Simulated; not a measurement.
# I8Sr16N8, r2SCAN: a self-consistent calculation at fixed positions

Program: an electronic-structure code (development build), plane waves with its own PAW datasets. The cell is strained, with displaced atoms. It was generated, and needn't be a real material.

## Input

Lengths are in Å, energies in eV and positions fractional. Keys for the starting density, mixing and convergence are left out.

```yaml
crystal:
  lattice:
    - [12.065276, 6.9314, -0.08164]
    - [-4.038624, 6.960612, 0.007065]
    - [3.987637, -2.34181, 7.65378]
  atoms:
    - { symbol: I, position: [0.001116, 0.994809, 0.996379] }
    - { symbol: I, position: [0.999241, 0.500269, 0.001571] }
    - { symbol: I, position: [0.248705, 0.756588, 0.006254] }
    - { symbol: I, position: [0.247159, 0.252556, 0.001816] }
    - { symbol: I, position: [0.498144, 0.496495, 0.996592] }
    - { symbol: I, position: [0.496702, 0.002425, 0.993532] }
    - { symbol: I, position: [0.749526, 0.255615, 0.001372] }
    - { symbol: I, position: [0.751964, 0.741632, 0.999869] }
    - { symbol: Sr, position: [0.137185, 0.087626, 0.667495] }
    - { symbol: Sr, position: [0.136994, 0.585307, 0.67555] }
    - { symbol: Sr, position: [0.384513, 0.83267, 0.672899] }
    - { symbol: Sr, position: [0.388622, 0.335871, 0.675378] }
    - { symbol: Sr, position: [0.641243, 0.584493, 0.666847] }
    - { symbol: Sr, position: [0.63499, 0.086305, 0.671899] }
    - { symbol: Sr, position: [0.890803, 0.324587, 0.659805] }
    - { symbol: Sr, position: [0.887483, 0.84043, 0.677139] }
    - { symbol: Sr, position: [0.114047, 0.172326, 0.331622] }
    - { symbol: Sr, position: [0.115941, 0.667323, 0.324402] }
    - { symbol: Sr, position: [0.362333, 0.919031, 0.330127] }
    - { symbol: Sr, position: [0.359207, 0.419786, 0.334745] }
    - { symbol: Sr, position: [0.613008, 0.67518, 0.327847] }
    - { symbol: Sr, position: [0.612172, 0.167349, 0.324014] }
    - { symbol: Sr, position: [0.862053, 0.41073, 0.331261] }
    - { symbol: Sr, position: [0.861969, 0.915609, 0.32773] }
    - { symbol: "N", position: [0.999774, 0.005245, 0.497671] }
    - { symbol: "N", position: [0.000506, 0.497965, 0.498934] }
    - { symbol: "N", position: [0.250561, 0.753609, 0.498125] }
    - { symbol: "N", position: [0.247822, 0.25576, 0.500775] }
    - { symbol: "N", position: [0.499048, 0.495733, 0.501664] }
    - { symbol: "N", position: [0.499939, 0.998429, 0.497226] }
    - { symbol: "N", position: [0.746893, 0.250207, 0.499946] }
    - { symbol: "N", position: [0.751532, 0.747477, 0.498307] }
kpoints:
  mp_grid: { grid: [2, 3, 3], shift: [0.0, 0.0, 0.5] }
magnetization:
  spin_polarized: false
scf:
  occupations: { method: cold, width: 0.1716 }
  lower_state_search: "off"
hamiltonian:
  pseudopotentials: { kind: paw }
  xc: r2scan
basis:
  ecutwfc: 500
```

## Result

- Free energy: -120226.0741 eV per cell, -3757.0648 eV per atom (its zero depends on the PAW datasets)
- Energy extrapolated to zero smearing: -120226.0741 eV per cell
- Valence electrons: 336
- k-points at the start of the run: 10
- Spin: not polarised

Electrons near each atom are the smooth valence density's integral over a sphere (radii in Å: I 1.40, Sr 1.40, N 1.02). The spheres may overlap, only waves up to 11 Å⁻¹ are summed, and the values aren't ionic charges.

| Atom | Electrons |
|---|---|
| I 1 | 15.21 |
| I 2 | 15.21 |
| I 3 | 15.22 |
| I 4 | 15.21 |
| I 5 | 15.21 |
| I 6 | 15.21 |
| I 7 | 15.21 |
| I 8 | 15.21 |
| Sr 9 | 8.10 |
| Sr 10 | 8.10 |
| Sr 11 | 8.09 |
| Sr 12 | 8.09 |
| Sr 13 | 8.10 |
| Sr 14 | 8.09 |
| Sr 15 | 8.12 |
| Sr 16 | 8.08 |
| Sr 17 | 8.12 |
| Sr 18 | 8.09 |
| Sr 19 | 8.10 |
| Sr 20 | 8.11 |
| Sr 21 | 8.09 |
| Sr 22 | 8.09 |
| Sr 23 | 8.10 |
| Sr 24 | 8.10 |
| N 25 | 4.69 |
| N 26 | 4.67 |
| N 27 | 4.68 |
| N 28 | 4.69 |
| N 29 | 4.66 |
| N 30 | 4.68 |
| N 31 | 4.68 |
| N 32 | 4.67 |

Long-wave Fourier components of the smooth valence density, as its integral over the cell times exp(-iG·r), in electrons:

| h k l | d, Å | Re | Im |
|---|---|---|---|
| 1 0 0 | 13.362 | 0.81 | -1.07 |
| 0 0 1 | 7.670 | 19.1 | -0.04 |
| 1 0 1 | 7.636 | -0.07 | -1.19 |
| 0 1 0 | 7.131 | -0.43 | -1.02 |
| 0 1 -1 | 7.121 | -1.27 | 0.76 |
| 2 0 0 | 6.681 | -0.84 | 0.07 |
| 1 -1 1 | 6.665 | 0.27 | -2.55 |
| 1 1 0 | 6.648 | 0.15 | -0.69 |
| 1 -1 0 | 5.987 | -0.18 | -1.38 |
| 1 0 -1 | 5.972 | 0.51 | 0.31 |
| 1 1 -1 | 5.963 | 0.33 | 0.46 |
| 2 0 1 | 5.923 | -0.07 | 2.87 |
| 2 -1 1 | 5.234 | 0.45 | 0.50 |
| 2 1 0 | 5.213 | 0.68 | -0.76 |

This state isn't known to be the ground state.
